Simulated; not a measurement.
# Os4Se8, PBE: a self-consistent calculation at fixed positions

Program: an electronic-structure code (development build), plane waves with its own PAW datasets. The cell is a slab in vacuum. It was generated, and needn't be a real material.

## Input

Lengths are in Å, energies in eV and positions fractional. Keys for the starting density, mixing and convergence are left out.

```yaml
crystal:
  lattice:
    - [8.754169, 0.0, 0.0]
    - [-0.129405, 6.165064, 0.0]
    - [0.0, 0.0, 11.374579]
  atoms:
    - { symbol: Os, position: [0.129204, 0.001273, 0.09273] }
    - { symbol: Os, position: [0.624906, 0.992516, 0.087384] }
    - { symbol: Os, position: [0.380786, 0.483433, 0.279419] }
    - { symbol: Os, position: [0.881516, 0.489011, 0.278184] }
    - { symbol: Se, position: [0.623596, 0.380469, 0.00387] }
    - { symbol: Se, position: [0.244619, 0.606704, 0.094751] }
    - { symbol: Se, position: [0.769646, 0.109414, 0.277073] }
    - { symbol: Se, position: [0.381091, 0.867426, 0.362644] }
    - { symbol: Se, position: [0.620522, 0.60488, 0.174174] }
    - { symbol: Se, position: [0.005809, 0.38075, 0.094113] }
    - { symbol: Se, position: [0.996109, 0.875554, 0.280835] }
    - { symbol: Se, position: [0.378225, 0.101825, 0.19154] }
kpoints:
  mp_grid: { grid: [2, 3, 1], shift: [0.5, 0.0, 0.0] }
magnetization:
  spin_polarized: false
scf:
  occupations: { method: fermi_dirac }
  lower_state_search: "off"
hamiltonian:
  pseudopotentials: { kind: paw }
  xc: pbe
basis:
  ecutwfc: 420
```

## Result

- Free energy: -89279.8475 eV per cell, -7439.9873 eV per atom (its zero depends on the PAW datasets)
- Energy extrapolated to zero smearing: -89279.6789 eV per cell
- Valence electrons: 192
- k-points at the start of the run: 3
- Spin: not polarised

Electrons near each atom are the smooth valence density's integral over a sphere (radii in Å: Os 1.40, Se 1.40). The spheres may overlap, only waves up to 11 Å⁻¹ are summed, and the values aren't ionic charges.

| Atom | Electrons |
|---|---|
| Os 1 | 14.61 |
| Os 2 | 14.59 |
| Os 3 | 14.65 |
| Os 4 | 14.65 |
| Se 5 | 14.94 |
| Se 6 | 14.94 |
| Se 7 | 14.99 |
| Se 8 | 14.93 |
| Se 9 | 15.07 |
| Se 10 | 15.01 |
| Se 11 | 14.98 |
| Se 12 | 15.11 |

Long-wave Fourier components of the smooth valence density, as the integral over the cell of the density times exp(-iG·r), in electrons:

| h k l | d, Å | Re | Im |
|---|---|---|---|
| 0 0 1 | 11.375 | 58.5 | -135 |
| 1 0 0 | 8.752 | -11.4 | -0.39 |
| 1 0 1 | 6.936 | -5.21 | 5.65 |
| 1 0 -1 | 6.936 | -0.88 | -0.23 |
| 0 1 0 | 6.165 | -1.06 | -0.64 |
| 0 0 2 | 5.687 | -36.4 | -38.8 |
| 0 1 1 | 5.420 | -5.90 | -20.1 |
| 0 1 -1 | 5.420 | -17.9 | -11.3 |
| 1 -1 0 | 5.091 | -17.3 | -5.17 |
| 1 1 0 | 4.991 | 18.5 | -8.34 |
| 1 0 2 | 4.769 | -11.8 | -7.49 |
| 1 0 -2 | 4.769 | 2.31 | -2.96 |
| 1 -1 1 | 4.647 | -1.38 | 4.45 |
| 1 -1 -1 | 4.647 | -0.95 | -10.6 |

This state isn't known to be the ground state.
